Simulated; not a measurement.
# O6IrBa2Ho, a composed functional +U: a self-consistent calculation at fixed positions

Program: an electronic-structure code (development build), plane waves with its own PAW datasets. The cell is a known structure type with other elements put in, at an estimated volume. It was generated, and needn't be a real material.

## Input

Lengths are in Å, energies in eV and positions fractional. Keys for the starting density, mixing and convergence are left out.

```yaml
crystal:
  lattice:
    - [0.0, 4.20511, 4.20511]
    - [4.20511, 0.0, 4.20511]
    - [4.20511, 4.20511, 0.0]
  atoms:
    - { symbol: O, position: [0.7656, 0.2344, 0.2344] }
    - { symbol: O, position: [0.2344, 0.7656, 0.2344] }
    - { symbol: O, position: [0.2344, 0.7656, 0.7656] }
    - { symbol: O, position: [0.7656, 0.2344, 0.7656] }
    - { symbol: O, position: [0.2344, 0.2344, 0.7656] }
    - { symbol: O, position: [0.7656, 0.7656, 0.2344] }
    - { symbol: Ir, position: [0.0, 0.0, 0.0] }
    - { symbol: Ba, position: [0.25, 0.25, 0.25] }
    - { symbol: Ba, position: [0.75, 0.75, 0.75] }
    - { symbol: Ho, position: [0.5, 0.5, 0.5] }
kpoints:
  mp_grid: { grid: [4, 4, 4], shift: [0.0, 0.0, 0.0] }
magnetization:
  spin_polarized: false
scf:
  occupations: { method: fermi_dirac }
hamiltonian:
  pseudopotentials: { kind: paw }
  xc: { exchange: { rpbe: 0.17, pbe: 0.83 }, correlation: pbe }
  hubbard:
    projectors: all-electron-ortho-atomic
    sites: [{ species: Ho, l: f, u: 4.25, j: 0.4 }]
total_charge: 1
basis:
  ecutwfc: 420
```

## Result

- Free energy: -38582.5127 eV per cell, -3858.2513 eV per atom (its zero depends on the PAW datasets)
- Energy extrapolated to zero smearing: -38582.3931 eV per cell
- Valence electrons: 93
- k-points at the start of the run: 36 (the crystal's symmetry wasn't imposed)
- Spin: not polarised

Electrons near each atom are the smooth valence density's integral over a sphere (radii in Å: O 0.95, Ir 1.40, Ba 1.40, Ho 1.40). The spheres may overlap, only waves up to 11 Å⁻¹ are summed, and the values aren't ionic charges.

| Atom | Electrons |
|---|---|
| O 1 | 5.64 |
| O 2 | 5.64 |
| O 3 | 5.64 |
| O 4 | 5.64 |
| O 5 | 5.64 |
| O 6 | 5.64 |
| Ir 7 | 16.46 |
| Ba 8 | 7.32 |
| Ba 9 | 7.32 |
| Ho 10 | 19.06 |

Eigenvalues of the Hubbard occupation matrices (for one spin):

- Ho 10 4f: 0.06 0.06 0.99 0.99 1.00 1.00 1.00

Long-wave Fourier components of the smooth valence density, as its integral over the cell times exp(-iG·r), in electrons:

| h k l | d, Å | Re | Im |
|---|---|---|---|
| 0 0 1 | 4.856 | -0.66 | 0.00 |
| 0 1 0 | 4.856 | -0.66 | 0.00 |
| 1 0 0 | 4.856 | -0.66 | 0.00 |
| 1 1 1 | 4.856 | -0.66 | 0.00 |
| 0 1 1 | 4.205 | 28.2 | 0.00 |
| 1 0 1 | 4.205 | 28.2 | 0.00 |
| 1 1 0 | 4.205 | 28.2 | 0.00 |
| 0 1 -1 | 2.974 | 21.1 | 0.00 |
| 1 0 -1 | 2.974 | 21.1 | 0.00 |
| 1 1 2 | 2.974 | 21.1 | 0.00 |
| 1 2 1 | 2.974 | 21.1 | 0.00 |
| 1 -1 0 | 2.974 | 21.1 | 0.00 |
| 2 1 1 | 2.974 | 21.1 | 0.00 |
| 0 1 2 | 2.536 | -4.58 | 0.00 |

This state isn't known to be the ground state.
